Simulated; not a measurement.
# Bi2Cd2Br2Se4, PBE: a self-consistent calculation at fixed positions

Program: an electronic-structure code (development build), plane waves with its own PAW datasets. The cell is a known structure type with other elements put in, then strained and with its atoms displaced. It was generated, and needn't be a real material.

## Input

Lengths are in Å, energies in eV and positions fractional. Keys for the starting density, mixing and convergence are left out.

```yaml
crystal:
  lattice:
    - [-0.055723, 4.041916, 0.01194]
    - [7.0217, -2.111077, 0.169364]
    - [-0.066028, -0.031002, -9.875364]
  atoms:
    - { symbol: Bi, position: [0.305347, 0.559477, 0.298713] }
    - { symbol: Bi, position: [0.724646, 0.432255, 0.693003] }
    - { symbol: Cd, position: [0.003524, 0.998132, 0.502463] }
    - { symbol: Cd, position: [0.004759, 0.999319, 0.001869] }
    - { symbol: Br, position: [0.634878, 0.262777, 0.076839] }
    - { symbol: Br, position: [0.351887, 0.729837, 0.926401] }
    - { symbol: Se, position: [0.908867, 0.844501, 0.261728] }
    - { symbol: Se, position: [0.079039, 0.161674, 0.738811] }
    - { symbol: Se, position: [0.371782, 0.710657, 0.552298] }
    - { symbol: Se, position: [0.668037, 0.29457, 0.439877] }
kpoints:
  mp_grid: { grid: [5, 3, 2], shift: [0.0, 0.0, 0.5] }
magnetization:
  spin_polarized: false
scf:
  occupations: { method: fermi_dirac }
  lower_state_search: "off"
hamiltonian:
  pseudopotentials: { kind: paw }
  xc: pbe
basis:
  ecutwfc: 420
```

## Result

- Free energy: -68749.9335 eV per cell, -6874.9934 eV per atom (its zero depends on the PAW datasets)
- Energy extrapolated to zero smearing: -68749.9334 eV per cell
- Valence electrons: 148
- k-points at the start of the run: 15
- Spin: not polarised

Electrons near each atom are the smooth valence density's integral over a sphere (radii in Å: Bi 1.40, Cd 1.40, Br 1.40, Se 1.40). The spheres may overlap, only waves up to 11 Å⁻¹ are summed, and the values aren't ionic charges.

| Atom | Electrons |
|---|---|
| Bi 1 | 12.68 |
| Bi 2 | 12.68 |
| Cd 3 | 18.71 |
| Cd 4 | 18.53 |
| Br 5 | 6.05 |
| Br 6 | 6.04 |
| Se 7 | 15.03 |
| Se 8 | 15.03 |
| Se 9 | 15.00 |
| Se 10 | 15.01 |

Long-wave Fourier components of the smooth valence density, as its integral over the cell times exp(-iG·r), in electrons:

| h k l | d, Å | Re | Im |
|---|---|---|---|
| 0 0 1 | 9.870 | -28.6 | -0.99 |
| 0 1 0 | 6.991 | 19.9 | -0.51 |
| 0 1 -1 | 5.793 | -6.13 | -0.28 |
| 0 1 1 | 5.621 | 30.1 | 0.17 |
| 0 0 2 | 4.935 | 15.7 | -0.85 |
| 0 1 -2 | 4.094 | 25.9 | 2.44 |
| 0 1 2 | 3.973 | 27.6 | 0.85 |
| 1 -1 0 | 3.910 | 29.2 | 2.15 |
| 1 0 0 | 3.854 | 27.4 | 2.11 |
| 1 -1 1 | 3.638 | 6.01 | -3.04 |
| 1 -1 -1 | 3.632 | 10.9 | 0.07 |
| 1 0 -1 | 3.609 | 4.32 | -4.32 |
| 1 0 1 | 3.572 | 13.9 | -0.70 |
| 0 2 0 | 3.495 | 4.39 | 1.85 |

This state isn't known to be the ground state.
